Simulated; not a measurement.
# Sn2Se8Cu4Ba2, a composed functional: a self-consistent calculation at fixed positions

Program: an electronic-structure code (development build), plane waves with its own PAW datasets. The cell is strained, with displaced atoms. It was generated, and needn't be a real material.

## Input

Lengths are in Å, energies in eV and positions fractional. Keys for the starting density, mixing and convergence are left out.

```yaml
crystal:
  lattice:
    - [-10.914885, -0.022267, -0.048238]
    - [0.003396, -5.423061, 3.443931]
    - [0.02584, 5.387168, 3.38424]
  atoms:
    - { symbol: Sn, position: [0.752368, 0.442221, 0.727507] }
    - { symbol: Sn, position: [0.242899, 0.720943, 0.429221] }
    - { symbol: Se, position: [0.744773, 0.111536, 0.333533] }
    - { symbol: Se, position: [0.24881, 0.311722, 0.097464] }
    - { symbol: Se, position: [0.750709, 0.801002, 0.687115] }
    - { symbol: Se, position: [0.254572, 0.684456, 0.814624] }
    - { symbol: Se, position: [0.932351, 0.488907, 0.998493] }
    - { symbol: Se, position: [0.069471, 0.995927, 0.500618] }
    - { symbol: Se, position: [0.57163, 0.489384, 0.990516] }
    - { symbol: Se, position: [0.430169, 0.005942, 0.491704] }
    - { symbol: Cu, position: [0.867142, 0.812632, 0.371629] }
    - { symbol: Cu, position: [0.124354, 0.373096, 0.794766] }
    - { symbol: Cu, position: [0.626421, 0.814053, 0.385903] }
    - { symbol: Cu, position: [0.373545, 0.393558, 0.805303] }
    - { symbol: Ba, position: [0.00389, 0.996758, 0.99131] }
    - { symbol: Ba, position: [0.501414, 0.006799, 0.012226] }
kpoints:
  mp_grid: { grid: [2, 3, 3], shift: [0.5, 0.5, 0.5] }
magnetization:
  spin_polarized: false
scf:
  occupations: { method: fermi_dirac }
  lower_state_search: "off"
hamiltonian:
  pseudopotentials: { kind: paw }
  xc: { exchange: r2scan, correlation: pbe }
basis:
  ecutwfc: 500
```

## Result

- Free energy: -94361.9889 eV per cell, -5897.6243 eV per atom (its zero depends on the PAW datasets)
- Energy extrapolated to zero smearing: -94361.9872 eV per cell
- Valence electrons: 252
- k-points at the start of the run: 9
- Spin: not polarised

Electrons near each atom are the smooth valence density's integral over a sphere (radii in Å: Sn 1.40, Se 1.40, Cu 1.40, Ba 1.40). The spheres may overlap, only waves up to 11 Å⁻¹ are summed, and the values aren't ionic charges.

| Atom | Electrons |
|---|---|
| Sn 1 | 12.34 |
| Sn 2 | 12.23 |
| Se 3 | 15.23 |
| Se 4 | 15.15 |
| Se 5 | 15.30 |
| Se 6 | 15.29 |
| Se 7 | 15.20 |
| Se 8 | 15.23 |
| Se 9 | 15.20 |
| Se 10 | 15.16 |
| Cu 11 | 18.61 |
| Cu 12 | 18.63 |
| Cu 13 | 18.63 |
| Cu 14 | 18.68 |
| Ba 15 | 7.37 |
| Ba 16 | 7.37 |

Long-wave Fourier components of the smooth valence density, as the integral over the cell of the density times exp(-iG·r), in electrons:

| h k l | d, Å | Re | Im |
|---|---|---|---|
| 1 0 0 | 10.915 | -0.21 | 0.55 |
| 0 1 0 | 5.801 | -6.81 | 18.1 |
| 0 0 1 | 5.745 | -7.80 | 21.5 |
| 2 0 0 | 5.457 | -31.5 | -1.81 |
| 0 1 -1 | 5.405 | -84.0 | 4.66 |
| 1 -1 0 | 5.133 | 28.1 | 21.7 |
| 1 1 0 | 5.112 | -28.0 | 21.2 |
| 1 0 -1 | 5.104 | -27.7 | -23.6 |
| 1 0 1 | 5.064 | 28.1 | -21.8 |
| 1 1 -1 | 4.852 | -7.26 | -4.41 |
| 1 -1 1 | 4.835 | 5.16 | 2.08 |
| 2 -1 0 | 3.985 | 18.5 | 10.3 |
| 2 0 -1 | 3.976 | 17.5 | 11.8 |
| 2 1 0 | 3.965 | 15.5 | -15.1 |

This state isn't known to be the ground state.
